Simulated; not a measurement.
# CsNdSe2, a composed functional: a self-consistent calculation at fixed positions

Program: an electronic-structure code (development build), plane waves with its own PAW datasets. The cell is a known structure type with other elements put in, then strained and with its atoms displaced. It was generated, and needn't be a real material.

## Input

Lengths are in Å, energies in eV and positions fractional. Keys for the starting density, mixing and convergence are left out.

```yaml
crystal:
  lattice:
    - [2.222168, 3.940592, 0.086149]
    - [-2.236552, 3.948897, 0.097209]
    - [-2.252961, 1.522023, 8.599602]
  atoms:
    - { symbol: Cs, position: [0.502499, 0.951688, 0.46821] }
    - { symbol: Nd, position: [0.922747, 0.038765, 0.017602] }
    - { symbol: Se, position: [0.250019, 0.454422, 0.810039] }
    - { symbol: Se, position: [0.817592, 0.514602, 0.194837] }
kpoints:
  mp_grid: { grid: [5, 5, 2], shift: [0.0, 0.5, 0.0] }
magnetization:
  spin_polarized: false
scf:
  occupations: { method: fermi_dirac }
  lower_state_search: standard
hamiltonian:
  pseudopotentials: { kind: paw }
  xc: { exchange: r2scan, correlation: pbe }
basis:
  ecutwfc: 500
```

## Result

- Free energy: -23989.3881 eV per cell, -5997.3470 eV per atom (its zero depends on the PAW datasets)
- Energy extrapolated to zero smearing: -23989.1976 eV per cell
- Valence electrons: 55
- k-points at the start of the run: 26
- Spin: not polarised

Electrons near each atom are the smooth valence density's integral over a sphere (radii in Å: Cs 1.40, Nd 1.40, Se 1.40). The spheres may overlap, only waves up to 11 Å⁻¹ are summed, and the values aren't ionic charges.

| Atom | Electrons |
|---|---|
| Cs 1 | 6.71 |
| Nd 2 | 11.39 |
| Se 3 | 15.00 |
| Se 4 | 15.18 |

Long-wave Fourier components of the smooth valence density, as its integral over the cell times exp(-iG·r), in electrons:

| h k l | d, Å | Re | Im |
|---|---|---|---|
| 0 0 1 | 8.556 | 15.7 | -2.97 |
| 0 0 2 | 4.278 | -6.37 | 0.56 |
| 1 1 0 | 3.869 | -6.05 | 1.86 |
| 0 1 1 | 3.859 | -0.42 | -5.41 |
| 1 0 0 | 3.842 | 8.13 | 2.90 |
| 1 1 1 | 3.818 | -12.8 | 6.47 |
| 0 1 0 | 3.692 | -12.3 | -3.06 |
| 1 0 -1 | 3.691 | -9.54 | 7.75 |
| 0 1 2 | 3.365 | 29.7 | 0.41 |
| 1 0 1 | 3.345 | 33.1 | -1.93 |
| 1 1 -1 | 3.290 | 27.0 | 1.12 |
| 1 1 2 | 3.200 | -2.76 | -0.89 |
| 1 0 -2 | 3.065 | -15.3 | 8.88 |
| 0 1 -1 | 3.059 | -8.00 | -2.58 |

This state isn't known to be the ground state.
